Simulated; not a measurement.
# B6Lu, PBE: a self-consistent calculation at fixed positions

Program: an electronic-structure code (development build), plane waves with its own PAW datasets. The cell is a known structure type with other elements put in, then strained and with its atoms displaced. It was generated, and needn't be a real material.

## Input

Lengths are in Å, energies in eV and positions fractional. Keys for the starting density, mixing and convergence are left out.

```yaml
crystal:
  lattice:
    - [3.992498, -0.018925, 0.074339]
    - [-0.018925, 4.033621, 0.069111]
    - [0.074339, 0.069111, 3.937809]
  atoms:
    - { symbol: B, position: [0.19844, 0.477216, 0.509057] }
    - { symbol: B, position: [0.469399, 0.199947, 0.5144] }
    - { symbol: B, position: [0.808535, 0.527568, 0.497057] }
    - { symbol: B, position: [0.510505, 0.789221, 0.516896] }
    - { symbol: B, position: [0.495285, 0.477812, 0.199554] }
    - { symbol: B, position: [0.479551, 0.491943, 0.821504] }
    - { symbol: Lu, position: [0.029845, 0.027382, 0.014178] }
kpoints:
  mp_grid: { grid: [5, 5, 5], shift: [0.0, 0.5, 0.5] }
magnetization:
  spin_polarized: false
scf:
  occupations: { method: fermi_dirac }
  lower_state_search: "off"
hamiltonian:
  pseudopotentials: { kind: paw }
  xc: pbe
basis:
  ecutwfc: 420
```

## Result

- Free energy: -15668.9616 eV per cell, -2238.4231 eV per atom (its zero depends on the PAW datasets)
- Energy extrapolated to zero smearing: -15668.9449 eV per cell
- Valence electrons: 43
- k-points at the start of the run: 63
- Spin: not polarised

Electrons near each atom are the smooth valence density's integral over a sphere (radii in Å: B 1.15, Lu 1.40). The spheres may overlap, only waves up to 11 Å⁻¹ are summed, and the values aren't ionic charges.

| Atom | Electrons |
|---|---|
| B 1 | 4.03 |
| B 2 | 3.86 |
| B 3 | 3.73 |
| B 4 | 3.79 |
| B 5 | 3.95 |
| B 6 | 3.94 |
| Lu 7 | 22.78 |

Long-wave Fourier components of the smooth valence density, as the integral over the cell of the density times exp(-iG·r), in electrons:

| h k l | d, Å | Re | Im |
|---|---|---|---|
| 0 1 0 | 4.032 | 12.6 | -3.70 |
| 1 0 0 | 3.990 | 12.7 | -4.31 |
| 0 0 1 | 3.934 | 13.1 | -1.38 |
| 0 1 1 | 2.866 | 16.9 | -4.41 |
| 1 0 1 | 2.856 | 16.9 | -4.63 |
| 1 -1 0 | 2.851 | 18.4 | -0.30 |
| 1 1 0 | 2.821 | 15.7 | -5.41 |
| 0 1 -1 | 2.768 | 17.2 | -1.60 |
| 1 0 -1 | 2.750 | 16.5 | -1.34 |
| 1 1 1 | 2.350 | 15.5 | -6.31 |
| 1 -1 1 | 2.311 | 15.3 | -1.59 |
| 1 -1 -1 | 2.306 | 15.8 | 1.12 |
| 1 1 -1 | 2.239 | 15.6 | -3.47 |
| 0 2 0 | 2.016 | 13.2 | -4.14 |

This state isn't known to be the ground state.
